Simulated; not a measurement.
# S2I4, a composed functional: a self-consistent calculation at fixed positions

Program: an electronic-structure code (development build), plane waves with its own PAW datasets. The cell is a known structure type with other elements put in, at an estimated volume. It was generated, and needn't be a real material.

## Input

Lengths are in Å, energies in eV and positions fractional. Keys for the starting density, mixing and convergence are left out.

```yaml
crystal:
  lattice:
    - [4.380671, 0.0, 0.0]
    - [-2.190336, 3.793775, 0.0]
    - [0.0, 0.0, 13.417909]
  atoms:
    - { symbol: S, position: [0.33333, 0.66667, 0.0] }
    - { symbol: S, position: [0.66666, 0.33333, 0.5] }
    - { symbol: I, position: [0.33333, 0.66667, 0.367] }
    - { symbol: I, position: [0.66666, 0.33333, 0.867] }
    - { symbol: I, position: [0.0, 0.0, 0.633] }
    - { symbol: I, position: [0.0, 0.0, 0.133] }
kpoints:
  mp_grid: { grid: [5, 5, 2], shift: [0.0, 0.0, 0.5] }
magnetization:
  spin_polarized: false
scf:
  occupations: { method: fermi_dirac, width: 0.0153 }
  lower_state_search: "off"
hamiltonian:
  pseudopotentials: { kind: paw }
  xc: { exchange: { slater: 0.14, pbe: 0.86 }, correlation: lyp }
basis:
  ecutwfc: 420
```

## Result

- Free energy: -31701.8309 eV per cell, -5283.6385 eV per atom (its zero depends on the PAW datasets)
- Energy extrapolated to zero smearing: -31701.8271 eV per cell
- Valence electrons: 80
- k-points at the start of the run: 5
- Spin: not polarised

Electrons near each atom are the smooth valence density's integral over a sphere (radii in Å: S 1.32, I 1.40). The spheres may overlap, only waves up to 11 Å⁻¹ are summed, and the values aren't ionic charges.

| Atom | Electrons |
|---|---|
| S 1 | 4.83 |
| S 2 | 4.83 |
| I 3 | 14.90 |
| I 4 | 14.90 |
| I 5 | 14.90 |
| I 6 | 14.90 |

Long-wave Fourier components of the smooth valence density, as its integral over the cell times exp(-iG·r), in electrons:

| h k l | d, Å | Re | Im |
|---|---|---|---|
| 0 0 2 | 6.709 | 4.00 | 0.00 |
| 1 0 0 | 3.794 | 8.47 | 0.00 |
| 1 -1 0 | 3.794 | 8.47 | 0.00 |
| 0 1 0 | 3.794 | 8.47 | 0.00 |
| 0 1 1 | 3.651 | 15.0 | -7.79 |
| 0 1 -1 | 3.651 | -15.0 | -7.79 |
| 1 0 1 | 3.651 | -15.0 | 7.79 |
| 1 0 -1 | 3.651 | 15.0 | 7.79 |
| 1 -1 1 | 3.651 | 15.0 | -7.79 |
| 1 -1 -1 | 3.651 | -15.0 | -7.79 |
| 0 0 4 | 3.354 | -37.1 | 0.00 |
| 0 1 2 | 3.302 | -4.00 | -32.4 |
| 0 1 -2 | 3.302 | -4.00 | 32.4 |
| 1 0 2 | 3.302 | -4.00 | -32.4 |

This state isn't known to be the ground state.
